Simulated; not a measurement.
# Pd2H8SnRb3, PBE: a self-consistent calculation at fixed positions

Program: an electronic-structure code (development build), plane waves with its own PAW datasets. The cell is a crystal's, with a point defect. It was generated, and needn't be a real material.

## Input

Lengths are in Å, energies in eV and positions fractional. Keys for the starting density, mixing and convergence are left out.

```yaml
crystal:
  lattice:
    - [5.791259, 0.076894, -0.080551]
    - [0.076894, 5.579198, 0.049165]
    - [-0.117433, 0.071677, 8.214662]
  atoms:
    - { symbol: Pd, position: [0.012399, 0.993623, 0.001434] }
    - { symbol: Pd, position: [0.494556, 0.495155, 0.507436] }
    - { symbol: H, position: [0.195174, 0.215324, 0.9979] }
    - { symbol: H, position: [0.308105, 0.69293, 0.496907] }
    - { symbol: H, position: [0.795814, 0.789737, 0.988812] }
    - { symbol: H, position: [0.694011, 0.286331, 0.504157] }
    - { symbol: H, position: [0.998884, 0.998758, 0.196657] }
    - { symbol: H, position: [0.502908, 0.485599, 0.698252] }
    - { symbol: H, position: [0.509344, 0.491718, 0.307083] }
    - { symbol: H, position: [0.00434, 0.967918, 0.794841] }
    - { symbol: Sn, position: [0.981872, 0.490584, 0.252393] }
    - { symbol: Rb, position: [0.983964, 0.507364, 0.751642] }
    - { symbol: Rb, position: [0.498666, 0.984844, 0.244195] }
    - { symbol: Rb, position: [0.513923, 0.035644, 0.736434] }
kpoints:
  mp_grid: { grid: [3, 3, 3], shift: [0.0, 0.5, 0.0] }
magnetization:
  spin_polarized: false
scf:
  occupations: { method: fermi_dirac }
  lower_state_search: "off"
hamiltonian:
  pseudopotentials: { kind: paw }
  xc: pbe
basis:
  ecutwfc: 420
```

## Result

- Free energy: -29899.3210 eV per cell, -2135.6658 eV per atom (its zero depends on the PAW datasets)
- Energy extrapolated to zero smearing: -29899.2535 eV per cell
- Valence electrons: 85
- k-points at the start of the run: 14
- Spin: not polarised

Electrons near each atom are the smooth valence density's integral over a sphere (radii in Å: Pd 1.40, H 0.66, Sn 1.40, Rb 1.40). The spheres may overlap, only waves up to 11 Å⁻¹ are summed, and the values aren't ionic charges.

| Atom | Electrons |
|---|---|
| Pd 1 | 17.60 |
| Pd 2 | 17.85 |
| H 3 | 0.67 |
| H 4 | 0.74 |
| H 5 | 0.64 |
| H 6 | 0.70 |
| H 7 | 0.68 |
| H 8 | 0.73 |
| H 9 | 0.66 |
| H 10 | 0.66 |
| Sn 11 | 11.90 |
| Rb 12 | 7.48 |
| Rb 13 | 7.48 |
| Rb 14 | 7.49 |

Long-wave Fourier components of the smooth valence density, as its integral over the cell times exp(-iG·r), in electrons:

| h k l | d, Å | Re | Im |
|---|---|---|---|
| 0 0 1 | 8.211 | -0.56 | -4.09 |
| 1 0 0 | 5.788 | 4.46 | 0.86 |
| 0 1 0 | 5.577 | -4.98 | -1.07 |
| 1 0 -1 | 4.796 | 32.7 | 4.48 |
| 1 0 1 | 4.668 | 32.3 | -5.90 |
| 0 1 1 | 4.653 | 32.6 | 4.82 |
| 0 1 -1 | 4.575 | 30.6 | -2.17 |
| 0 0 2 | 4.106 | 1.75 | -2.47 |
| 1 1 0 | 4.072 | 5.21 | -0.23 |
| 1 -1 0 | 3.962 | 4.94 | -3.39 |
| 1 1 -1 | 3.658 | 0.89 | -6.39 |
| 1 1 1 | 3.638 | -6.46 | 3.19 |
| 1 -1 -1 | 3.615 | 1.62 | -6.41 |
| 1 -1 1 | 3.524 | 4.64 | 3.27 |

This state isn't known to be the ground state.
